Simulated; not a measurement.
# Mn2As2Rb2, r2SCAN: a self-consistent calculation at fixed positions

Program: an electronic-structure code (development build), plane waves with its own PAW datasets. The cell is a crystal's, with a point defect. It was generated, and needn't be a real material.

## Input

Lengths are in Å, energies in eV and positions fractional. Keys for the starting density, mixing and convergence are left out.

```yaml
crystal:
  lattice:
    - [4.486287, -0.014219, 0.005261]
    - [-0.014219, 4.458363, 0.002063]
    - [0.009641, 0.003781, 8.185204]
  atoms:
    - { symbol: Mn, position: [0.980789, 0.467312, 0.154619] }
    - { symbol: As, position: [0.521876, 0.981434, 0.819101] }
    - { symbol: Mn, position: [0.032462, 0.008076, 0.991159] }
    - { symbol: As, position: [0.474055, 0.484922, 0.994153] }
    - { symbol: Rb, position: [0.942522, 0.5633, 0.650008] }
    - { symbol: Rb, position: [0.478843, 0.978293, 0.36893] }
kpoints:
  mp_grid: { grid: [4, 4, 3], shift: [0.5, 0.0, 0.0] }
magnetization:
  spin_polarized: false
scf:
  occupations: { method: fermi_dirac }
  lower_state_search: "off"
hamiltonian:
  pseudopotentials: { kind: paw }
  xc: r2scan
basis:
  ecutwfc: 500
```

## Result

- Free energy: -24088.2439 eV per cell, -4014.7073 eV per atom (its zero depends on the PAW datasets)
- Energy extrapolated to zero smearing: -24088.0870 eV per cell
- Valence electrons: 78
- k-points at the start of the run: 24
- Spin: not polarised

Electrons near each atom are the smooth valence density's integral over a sphere (radii in Å: Mn 1.40, As 1.40, Rb 1.40). The spheres may overlap, only waves up to 11 Å⁻¹ are summed, and the values aren't ionic charges.

| Atom | Electrons |
|---|---|
| Mn 1 | 14.24 |
| As 2 | 14.08 |
| Mn 3 | 14.20 |
| As 4 | 13.97 |
| Rb 5 | 7.51 |
| Rb 6 | 7.49 |

Long-wave Fourier components of the smooth valence density, as the integral over the cell of the density times exp(-iG·r), in electrons:

| h k l | d, Å | Re | Im |
|---|---|---|---|
| 0 0 1 | 8.185 | 32.3 | 2.94 |
| 1 0 0 | 4.486 | 0.14 | 0.02 |
| 0 1 0 | 4.458 | 0.69 | 0.21 |
| 0 0 2 | 4.093 | 9.38 | 0.21 |
| 1 0 1 | 3.938 | 0.56 | -15.5 |
| 1 0 -1 | 3.930 | 4.95 | 8.55 |
| 0 1 1 | 3.917 | -6.51 | 8.13 |
| 0 1 -1 | 3.914 | 2.21 | -16.6 |
| 1 -1 0 | 3.172 | -7.55 | -0.38 |
| 1 1 0 | 3.152 | -8.90 | -4.33 |
| 1 0 2 | 3.027 | 4.59 | -30.2 |
| 1 0 -2 | 3.020 | -0.25 | 19.3 |
| 0 1 2 | 3.016 | -3.46 | 23.3 |
| 0 1 -2 | 3.014 | 0.04 | -27.3 |

This state isn't known to be the ground state. Spin polarisation was switched off, and a magnetic state may lie much lower.
